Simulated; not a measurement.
# Sb2NdNi2, r2SCAN +U: a self-consistent calculation at fixed positions

Program: an electronic-structure code (development build), plane waves with its own PAW datasets. The cell is a known structure type with other elements put in, then strained and with its atoms displaced. It was generated, and needn't be a real material.

## Input

Lengths are in Å, energies in eV and positions fractional. Keys for the starting density, mixing and convergence are left out.

```yaml
crystal:
  lattice:
    - [-0.090958, 4.272109, 0.020171]
    - [4.426321, -0.090958, 0.049941]
    - [2.11105, 2.067703, -4.77487]
  atoms:
    - { symbol: Sb, position: [0.326254, 0.415713, 0.300714] }
    - { symbol: Sb, position: [0.573055, 0.627394, 0.748753] }
    - { symbol: Nd, position: [0.055759, 0.020737, 0.007328] }
    - { symbol: Ni, position: [0.777651, 0.254068, 0.467522] }
    - { symbol: Ni, position: [0.213518, 0.778934, 0.475947] }
kpoints:
  mp_grid: { grid: [5, 5, 4], shift: [0.5, 0.5, 0.5] }
magnetization:
  spin_polarized: true
scf:
  occupations: { method: fermi_dirac, width: 0.0121 }
hamiltonian:
  pseudopotentials: { kind: paw }
  xc: r2scan
  hubbard:
    projectors: all-electron-ortho-atomic
    sites:
      - { species: Nd, l: f, u_eff: 5.56 }
      - { species: Ni, l: d, u_eff: 2.29 }
basis:
  ecutwfc: 500
```

## Result

- Free energy: -32032.8977 eV per cell, -6406.5795 eV per atom (its zero depends on the PAW datasets)
- Energy extrapolated to zero smearing: -32032.8972 eV per cell
- Valence electrons: 80
- k-points at the start of the run: 50
- Spin: collinear
- Total spin moment of the cell: about 3.1 μB

Electrons near each atom are the smooth valence density's integral over a sphere (radii in Å: Sb 1.40, Nd 1.40, Ni 1.38). The spheres may overlap, only waves up to 11 Å⁻¹ are summed, and the values aren't ionic charges. The spin moments are the program's own, from other spheres that don't overlap.

| Atom | Electrons | Spin moment, μB |
|---|---|---|
| Sb 1 | 13.83 | 0.00 |
| Sb 2 | 13.48 | -0.01 |
| Nd 3 | 11.54 | 3.02 |
| Ni 4 | 18.18 | 0.00 |
| Ni 5 | 18.25 | 0.00 |

Long-wave Fourier components of the smooth valence density, as its integral over the cell times exp(-iG·r), in electrons:

| h k l | d, Å | Re | Im |
|---|---|---|---|
| 0 0 1 | 4.809 | -25.5 | -5.57 |
| 0 1 0 | 4.054 | -5.93 | 0.93 |
| 0 1 1 | 3.983 | -4.60 | 1.20 |
| 1 0 0 | 3.917 | -0.39 | -7.59 |
| 1 0 1 | 3.887 | -9.46 | -6.40 |
| 1 -1 0 | 3.138 | -3.64 | 2.99 |
| 1 1 1 | 3.009 | -4.67 | -5.64 |
| 1 -1 1 | 2.639 | 28.1 | 5.89 |
| 0 1 -1 | 2.625 | 15.7 | 0.15 |
| 1 -1 -1 | 2.617 | 26.1 | -4.56 |
| 1 1 0 | 2.578 | 31.6 | -3.93 |
| 1 0 -1 | 2.576 | 10.4 | 5.00 |
| 0 1 2 | 2.567 | 21.3 | -6.61 |
| 1 0 2 | 2.551 | 21.9 | -0.73 |

This state isn't known to be the ground state. An open f shell has many self-consistent states, and a run often ends in a higher one.
